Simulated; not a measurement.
# Sr2Ag2Tl2, PBE with spin-orbit coupling: a self-consistent calculation at fixed positions

Program: an electronic-structure code (development build), plane waves with its own PAW datasets. The cell is a known structure type with other elements put in, then strained and with its atoms displaced. It was generated, and needn't be a real material.

## Input

Lengths are in Å, energies in eV and positions fractional. Keys for the starting density, mixing and convergence are left out.

```yaml
crystal:
  lattice:
    - [5.170896, 0.025337, -0.134971]
    - [-2.563505, 4.073593, 0.042156]
    - [-0.247084, -0.053542, 8.548413]
  atoms:
    - { symbol: Sr, position: [0.987445, 0.993904, 0.983482] }
    - { symbol: Sr, position: [0.982304, 0.023993, 0.483353] }
    - { symbol: Ag, position: [0.358678, 0.728926, 0.737953] }
    - { symbol: Ag, position: [0.683539, 0.299681, 0.25873] }
    - { symbol: Tl, position: [0.33275, 0.645209, 0.223705] }
    - { symbol: Tl, position: [0.692867, 0.392234, 0.771601] }
kpoints:
  mp_grid: { grid: [4, 5, 2], shift: [0.0, 0.5, 0.5] }
magnetization:
  noncollinear: true
  spin_orbit: true
scf:
  occupations: { method: methfessel_paxton, width: 0.2287 }
hamiltonian:
  pseudopotentials: { kind: paw_fr }
  xc: pbe
basis:
  ecutwfc: 420
```

## Result

- Free energy: -45236.8442 eV per cell, -7539.4740 eV per atom (its zero depends on the PAW datasets)
- Energy extrapolated to zero smearing: -45236.8445 eV per cell
- Valence electrons: 84
- k-points at the start of the run: 20
- Spin: spinor wavefunctions, with every site's spin moment under 0.01 μB

Electrons near each atom are the smooth valence density's integral over a sphere (radii in Å: Sr 1.40, Ag 1.40, Tl 1.40). The spheres may overlap, only waves up to 11 Å⁻¹ are summed, and the values aren't ionic charges.

| Atom | Electrons |
|---|---|
| Sr 1 | 8.01 |
| Sr 2 | 7.97 |
| Ag 3 | 18.04 |
| Ag 4 | 18.06 |
| Tl 5 | 11.39 |
| Tl 6 | 11.40 |

Long-wave Fourier components of the smooth valence density, as its integral over the cell times exp(-iG·r), in electrons:

| h k l | d, Å | Re | Im |
|---|---|---|---|
| 0 0 1 | 8.539 | 1.24 | 0.03 |
| 1 0 0 | 4.385 | -11.2 | 4.06 |
| 1 -1 0 | 4.347 | -16.0 | 2.66 |
| 0 0 2 | 4.269 | -35.8 | 1.52 |
| 0 1 0 | 4.086 | -6.92 | 1.40 |
| 1 0 -1 | 3.988 | -9.37 | 1.88 |
| 1 -1 -1 | 3.938 | 4.82 | -2.88 |
| 1 0 1 | 3.819 | 9.23 | -2.26 |
| 1 -1 1 | 3.813 | -3.56 | 0.16 |
| 0 1 -1 | 3.703 | 15.0 | 0.01 |
| 0 1 1 | 3.668 | -17.5 | 2.21 |
| 1 0 -2 | 3.143 | 35.5 | -4.69 |
| 1 -1 -2 | 3.108 | 26.2 | -1.57 |
| 1 -1 2 | 2.987 | 37.0 | 3.27 |

This state isn't known to be the ground state.
